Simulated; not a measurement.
# Tl4Se4, PBE: a self-consistent calculation at fixed positions

Program: an electronic-structure code (development build), plane waves with its own PAW datasets. The cell is strained, with displaced atoms. It was generated, and needn't be a real material.

## Input

Lengths are in Å, energies in eV and positions fractional. Keys for the starting density, mixing and convergence are left out.

```yaml
crystal:
  lattice:
    - [-3.725721, 3.946193, 3.365208]
    - [3.972282, -3.952471, 3.656093]
    - [3.982487, 4.209236, -3.37243]
  atoms:
    - { symbol: Tl, position: [0.247472, 0.244823, 0.004112] }
    - { symbol: Tl, position: [0.747192, 0.755634, 0.996869] }
    - { symbol: Tl, position: [0.759352, 0.247309, 0.49773] }
    - { symbol: Tl, position: [0.245042, 0.752024, 0.488288] }
    - { symbol: Se, position: [0.677431, 0.184562, 0.854198] }
    - { symbol: Se, position: [0.187539, 0.320131, 0.493627] }
    - { symbol: Se, position: [0.315014, 0.815662, 0.136861] }
    - { symbol: Se, position: [0.809953, 0.671986, 0.49624] }
kpoints:
  mp_grid: { grid: [4, 4, 3], shift: [0.5, 0.5, 0.5] }
magnetization:
  spin_polarized: false
scf:
  occupations: { method: fermi_dirac, width: 0.0915 }
  lower_state_search: "off"
hamiltonian:
  pseudopotentials: { kind: paw }
  xc: pbe
basis:
  ecutwfc: 420
```

## Result

- Free energy: -67654.7978 eV per cell, -8456.8497 eV per atom (its zero depends on the PAW datasets)
- Energy extrapolated to zero smearing: -67654.7904 eV per cell
- Valence electrons: 116
- k-points at the start of the run: 24
- Spin: not polarised

Electrons near each atom are the smooth valence density's integral over a sphere (radii in Å: Tl 1.40, Se 1.40). The spheres may overlap, only waves up to 11 Å⁻¹ are summed, and the values aren't ionic charges.

| Atom | Electrons |
|---|---|
| Tl 1 | 11.15 |
| Tl 2 | 11.15 |
| Tl 3 | 11.31 |
| Tl 4 | 11.31 |
| Se 5 | 14.89 |
| Se 6 | 14.94 |
| Se 7 | 14.91 |
| Se 8 | 14.94 |

Long-wave Fourier components of the smooth valence density, as its integral over the cell times exp(-iG·r), in electrons:

| h k l | d, Å | Re | Im |
|---|---|---|---|
| 0 0 1 | 5.871 | -10.5 | -1.40 |
| 1 -1 0 | 5.507 | -9.49 | -0.29 |
| 0 1 0 | 5.446 | -0.35 | -0.33 |
| 0 1 -1 | 5.325 | 0.19 | 0.31 |
| 1 0 0 | 5.298 | -0.31 | -0.20 |
| 1 0 -1 | 5.075 | 2.15 | 0.22 |
| 1 -1 1 | 4.071 | 3.21 | -0.30 |
| 1 -1 -1 | 3.964 | 1.90 | 0.21 |
| 1 1 -1 | 3.504 | 16.0 | 0.49 |
| 0 1 1 | 3.329 | 33.0 | 1.20 |
| 1 0 1 | 3.325 | -32.8 | -1.56 |
| 0 1 -2 | 3.247 | -30.7 | 1.60 |
| 1 -2 1 | 3.200 | 35.6 | 0.43 |
| 1 -2 0 | 3.198 | -30.6 | 0.74 |

This state isn't known to be the ground state.
